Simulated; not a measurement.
# Mn2S4K4, PBE: a self-consistent calculation at fixed positions

Program: an electronic-structure code (development build), plane waves with its own PAW datasets. The cell is strained, with displaced atoms. It was generated, and needn't be a real material.

## Input

Lengths are in Å, energies in eV and positions fractional. Keys for the starting density, mixing and convergence are left out.

```yaml
crystal:
  lattice:
    - [0.061988, 0.012978, 6.231095]
    - [6.855295, 0.09876, 0.069542]
    - [3.486666, 6.23753, -3.067506]
  atoms:
    - { symbol: Mn, position: [0.245538, 0.929234, 0.03424] }
    - { symbol: Mn, position: [0.722842, 0.01286, 0.987098] }
    - { symbol: S, position: [0.890219, 0.291605, 0.784767] }
    - { symbol: S, position: [0.113417, 0.716969, 0.203564] }
    - { symbol: S, position: [0.634446, 0.09382, 0.24367] }
    - { symbol: S, position: [0.419128, 0.915167, 0.75666] }
    - { symbol: K, position: [0.145415, 0.163256, 0.321993] }
    - { symbol: K, position: [0.841824, 0.812506, 0.696526] }
    - { symbol: K, position: [0.334675, 0.480013, 0.702191] }
    - { symbol: K, position: [0.615172, 0.51077, 0.294385] }
kpoints:
  mp_grid: { grid: [3, 3, 3], shift: [0.5, 0.5, 0.0] }
magnetization:
  spin_polarized: false
scf:
  occupations: { method: fermi_dirac }
  lower_state_search: "off"
hamiltonian:
  pseudopotentials: { kind: paw }
  xc: pbe
basis:
  ecutwfc: 420
```

## Result

- Free energy: -17560.8960 eV per cell, -1756.0896 eV per atom (its zero depends on the PAW datasets)
- Energy extrapolated to zero smearing: -17560.6875 eV per cell
- Valence electrons: 90
- k-points at the start of the run: 14
- Spin: not polarised

Electrons near each atom are the smooth valence density's integral over a sphere (radii in Å: Mn 1.40, S 1.32, K 1.40). The spheres may overlap, only waves up to 11 Å⁻¹ are summed, and the values aren't ionic charges.

| Atom | Electrons |
|---|---|
| Mn 1 | 14.66 |
| Mn 2 | 14.25 |
| S 3 | 5.26 |
| S 4 | 5.70 |
| S 5 | 5.23 |
| S 6 | 5.29 |
| K 7 | 7.89 |
| K 8 | 7.90 |
| K 9 | 7.85 |
| K 10 | 7.89 |

Long-wave Fourier components of the smooth valence density, as its integral over the cell times exp(-iG·r), in electrons:

| h k l | d, Å | Re | Im |
|---|---|---|---|
| 0 0 1 | 6.193 | 19.7 | -1.37 |
| 0 1 1 | 6.070 | 21.2 | 3.23 |
| 0 1 0 | 5.924 | 23.7 | 4.55 |
| 1 0 0 | 5.574 | -2.76 | -0.02 |
| 1 0 -1 | 5.557 | 3.27 | 0.48 |
| 1 1 0 | 4.656 | 6.94 | 2.33 |
| 1 -1 -1 | 4.564 | -3.38 | 0.79 |
| 1 1 1 | 3.762 | -4.00 | -3.86 |
| 1 -1 -2 | 3.703 | -5.31 | -3.26 |
| 1 1 -1 | 3.682 | 14.3 | 7.73 |
| 1 -1 0 | 3.646 | -0.20 | 2.15 |
| 0 1 2 | 3.582 | 33.8 | 1.79 |
| 0 1 -1 | 3.492 | 26.5 | 6.55 |
| 1 0 1 | 3.447 | -4.63 | 1.04 |

This state isn't known to be the ground state.
